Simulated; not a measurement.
# Ag2Sb2Ba2, a composed functional: a self-consistent calculation at fixed positions

Program: an electronic-structure code (development build), plane waves with its own PAW datasets. The cell is strained, with displaced atoms. It was generated, and needn't be a real material.

## Input

Lengths are in Å, energies in eV and positions fractional. Keys for the starting density, mixing and convergence are left out.

```yaml
crystal:
  lattice:
    - [2.670811, 4.414781, -0.05283]
    - [-2.376707, 4.24498, -0.079516]
    - [0.050631, -0.144968, 9.182032]
  atoms:
    - { symbol: Ag, position: [0.978755, 0.001811, 0.000232] }
    - { symbol: Ag, position: [0.007246, 0.98556, 0.499985] }
    - { symbol: Sb, position: [0.328026, 0.341699, 0.758715] }
    - { symbol: Sb, position: [0.654069, 0.686873, 0.254348] }
    - { symbol: Ba, position: [0.329237, 0.330547, 0.25524] }
    - { symbol: Ba, position: [0.672741, 0.664387, 0.752544] }
kpoints:
  mp_grid: { grid: [4, 4, 2], shift: [0.5, 0.5, 0.5] }
magnetization:
  spin_polarized: false
scf:
  occupations: { method: fermi_dirac }
  lower_state_search: "off"
hamiltonian:
  pseudopotentials: { kind: paw }
  xc: { exchange: r2scan, correlation: pbe }
basis:
  ecutwfc: 500
```

## Result

- Free energy: -40130.5149 eV per cell, -6688.4191 eV per atom (its zero depends on the PAW datasets)
- Energy extrapolated to zero smearing: -40130.4963 eV per cell
- Valence electrons: 88
- k-points at the start of the run: 16
- Spin: not polarised

Electrons near each atom are the smooth valence density's integral over a sphere (radii in Å: Ag 1.40, Sb 1.40, Ba 1.40). The spheres may overlap, only waves up to 11 Å⁻¹ are summed, and the values aren't ionic charges.

| Atom | Electrons |
|---|---|
| Ag 1 | 17.84 |
| Ag 2 | 17.84 |
| Sb 3 | 13.26 |
| Sb 4 | 13.27 |
| Ba 5 | 7.56 |
| Ba 6 | 7.54 |

Long-wave Fourier components of the smooth valence density, as the integral over the cell of the density times exp(-iG·r), in electrons:

| h k l | d, Å | Re | Im |
|---|---|---|---|
| 0 0 1 | 9.178 | 0.24 | -0.04 |
| 0 0 2 | 4.589 | -4.11 | 2.50 |
| 1 0 0 | 4.487 | 13.6 | 0.73 |
| 1 1 0 | 4.321 | 13.2 | 2.92 |
| 0 1 0 | 4.230 | 14.6 | 2.07 |
| 1 0 -1 | 4.040 | -9.74 | 1.03 |
| 1 0 1 | 4.023 | 9.36 | 3.22 |
| 1 1 -1 | 3.958 | 9.84 | 1.01 |
| 0 1 -1 | 3.880 | -10.4 | -0.20 |
| 1 1 1 | 3.862 | -10.1 | 2.36 |
| 0 1 1 | 3.804 | 10.2 | -3.87 |
| 1 0 -2 | 3.217 | 39.2 | 2.62 |
| 1 0 2 | 3.200 | 40.2 | 0.69 |
| 1 1 -2 | 3.197 | 40.5 | 2.98 |

This state isn't known to be the ground state.
